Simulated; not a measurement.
# Cu5Ho, PBE: a self-consistent calculation at fixed positions

Program: an electronic-structure code (development build), plane waves with its own PAW datasets. The cell matches entry 1524137 of the Crystallography Open Database, at 0.971 times its volume per atom.

## Input

Lengths are in Å, energies in eV and positions fractional. Keys for the starting density, mixing and convergence are left out.

```yaml
crystal:
  lattice:
    - [0.0, 3.47345776, 3.47345776]
    - [3.47345776, 0.0, 3.47345776]
    - [3.47345776, 3.47345776, 0.0]
  atoms:
    - { symbol: Cu, position: [0.25, 0.25, 0.25], spin: 1.0 }
    - { symbol: Ho, position: [0.0, 0.0, 0.0], spin: -4.0 }
    - { symbol: Cu, position: [0.625, 0.625, 0.625], spin: 1.0 }
    - { symbol: Cu, position: [0.125, 0.625, 0.625], spin: -1.0 }
    - { symbol: Cu, position: [0.625, 0.625, 0.125], spin: 1.0 }
    - { symbol: Cu, position: [0.625, 0.125, 0.625], spin: -1.0 }
kpoints:
  mp_grid: { grid: [5, 5, 5], shift: [0.0, 0.0, 0.0] }
magnetization:
  spin_polarized: true
scf:
  occupations: { method: fermi_dirac }
hamiltonian:
  pseudopotentials: { kind: paw }
  xc: pbe
basis:
  ecutwfc: 420
```

## Result

- Free energy: -44445.9494 eV per cell, -7407.6582 eV per atom (its zero depends on the PAW datasets)
- Energy extrapolated to zero smearing: -44445.8426 eV per cell
- Valence electrons: 116
- k-points at the start of the run: 63 (the crystal's symmetry wasn't imposed)
- Spin: collinear
- Total spin moment of the cell: about -3.8 μB

Electrons near each atom are the smooth valence density's integral over a sphere (radii in Å: Cu 1.40, Ho 1.40). The spheres may overlap, only waves up to 11 Å⁻¹ are summed, and the values aren't ionic charges. The spin moments are the program's own, from other spheres that don't overlap.

| Atom | Electrons | Spin moment, μB |
|---|---|---|
| Cu 1 | 18.25 | 0.00 |
| Ho 2 | 18.85 | -3.68 |
| Cu 3 | 18.89 | -0.01 |
| Cu 4 | 18.89 | -0.01 |
| Cu 5 | 18.89 | -0.01 |
| Cu 6 | 18.89 | -0.01 |

Long-wave Fourier components of the smooth valence density, as its integral over the cell times exp(-iG·r), in electrons:

| h k l | d, Å | Re | Im |
|---|---|---|---|
| 0 0 1 | 4.011 | -6.97 | 6.71 |
| 0 1 0 | 4.011 | -6.97 | 6.71 |
| 1 0 0 | 4.011 | -6.97 | 6.71 |
| 1 1 1 | 4.011 | -6.97 | -6.71 |
| 0 1 1 | 3.474 | -0.69 | 0.00 |
| 1 0 1 | 3.474 | -0.69 | 0.00 |
| 1 1 0 | 3.474 | -0.69 | 0.00 |
| 0 1 -1 | 2.456 | 24.6 | 0.00 |
| 1 0 -1 | 2.456 | 24.6 | 0.00 |
| 1 1 2 | 2.456 | 24.6 | 0.00 |
| 1 2 1 | 2.456 | 24.6 | 0.00 |
| 1 -1 0 | 2.456 | 24.6 | 0.00 |
| 2 1 1 | 2.456 | 24.6 | 0.00 |
| 1 2 0 | 2.095 | 26.4 | 28.4 |

This state isn't known to be the ground state. An open f shell has many self-consistent states, and a run often ends in a higher one.
